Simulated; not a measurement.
# Al3F9, a composed functional: a self-consistent calculation at fixed positions

Program: an electronic-structure code (development build), plane waves with its own PAW datasets. The cell is strained, with displaced atoms. It was generated, and needn't be a real material.

## Input

Lengths are in Å, energies in eV and positions fractional. Keys for the starting density, mixing and convergence are left out.

```yaml
crystal:
  lattice:
    - [4.976903, -0.016872, -0.035546]
    - [-2.503063, 4.285215, 0.141293]
    - [-0.045064, 0.180817, 6.278492]
  atoms:
    - { symbol: Al, position: [0.010398, 0.016407, 0.031172] }
    - { symbol: Al, position: [0.326141, 0.634871, 0.667449] }
    - { symbol: Al, position: [0.637875, 0.314507, 0.317751] }
    - { symbol: F, position: [0.663498, 0.671794, 0.484325] }
    - { symbol: F, position: [0.371621, 0.011906, 0.489197] }
    - { symbol: F, position: [0.991822, 0.33336, 0.507676] }
    - { symbol: F, position: [0.1799, 0.820755, 0.157118] }
    - { symbol: F, position: [0.175125, 0.32127, 0.162652] }
    - { symbol: F, position: [0.662653, 0.819342, 0.17722] }
    - { symbol: F, position: [0.839947, 0.159189, 0.831891] }
    - { symbol: F, position: [0.32998, 0.147896, 0.82648] }
    - { symbol: F, position: [0.832784, 0.67452, 0.828913] }
kpoints:
  mp_grid: { grid: [4, 4, 3], shift: [0.0, 0.0, 0.5] }
magnetization:
  spin_polarized: false
scf:
  occupations: { method: gaussian, width: 0.0802 }
  lower_state_search: "off"
hamiltonian:
  pseudopotentials: { kind: paw }
  xc: { exchange: b88, correlation: pbe }
basis:
  ecutwfc: 420
```

## Result

- Free energy: -8912.4919 eV per cell, -742.7077 eV per atom (its zero depends on the PAW datasets)
- Energy extrapolated to zero smearing: -8912.4919 eV per cell
- Valence electrons: 72
- k-points at the start of the run: 26
- Spin: not polarised

Electrons near each atom are the smooth valence density's integral over a sphere (radii in Å: Al 1.40, F 0.96). The spheres may overlap, only waves up to 11 Å⁻¹ are summed, and the values aren't ionic charges.

| Atom | Electrons |
|---|---|
| Al 1 | 5.77 |
| Al 2 | 1.79 |
| Al 3 | 2.13 |
| F 4 | 6.71 |
| F 5 | 6.77 |
| F 6 | 6.72 |
| F 7 | 6.76 |
| F 8 | 6.82 |
| F 9 | 6.78 |
| F 10 | 6.74 |
| F 11 | 6.72 |
| F 12 | 6.68 |

Long-wave Fourier components of the smooth valence density, as the integral over the cell of the density times exp(-iG·r), in electrons:

| h k l | d, Å | Re | Im |
|---|---|---|---|
| 0 0 1 | 6.270 | 0.07 | -0.76 |
| 1 -1 0 | 4.312 | 6.13 | 0.85 |
| 1 0 0 | 4.288 | 4.62 | 0.34 |
| 0 1 0 | 4.271 | 7.32 | 0.32 |
| 0 1 1 | 3.629 | 12.9 | 1.49 |
| 1 -1 -1 | 3.623 | -3.05 | -0.26 |
| 1 0 1 | 3.568 | -2.60 | 0.02 |
| 1 0 -1 | 3.512 | 13.3 | -4.04 |
| 1 -1 1 | 3.486 | 12.6 | -1.41 |
| 0 1 -1 | 3.439 | -4.83 | -0.08 |
| 0 0 2 | 3.135 | -0.47 | 0.67 |
| 0 1 2 | 2.600 | 3.25 | 0.72 |
| 1 -1 -2 | 2.587 | -12.2 | -0.41 |
| 1 0 2 | 2.551 | -11.5 | -1.08 |

This state isn't known to be the ground state.
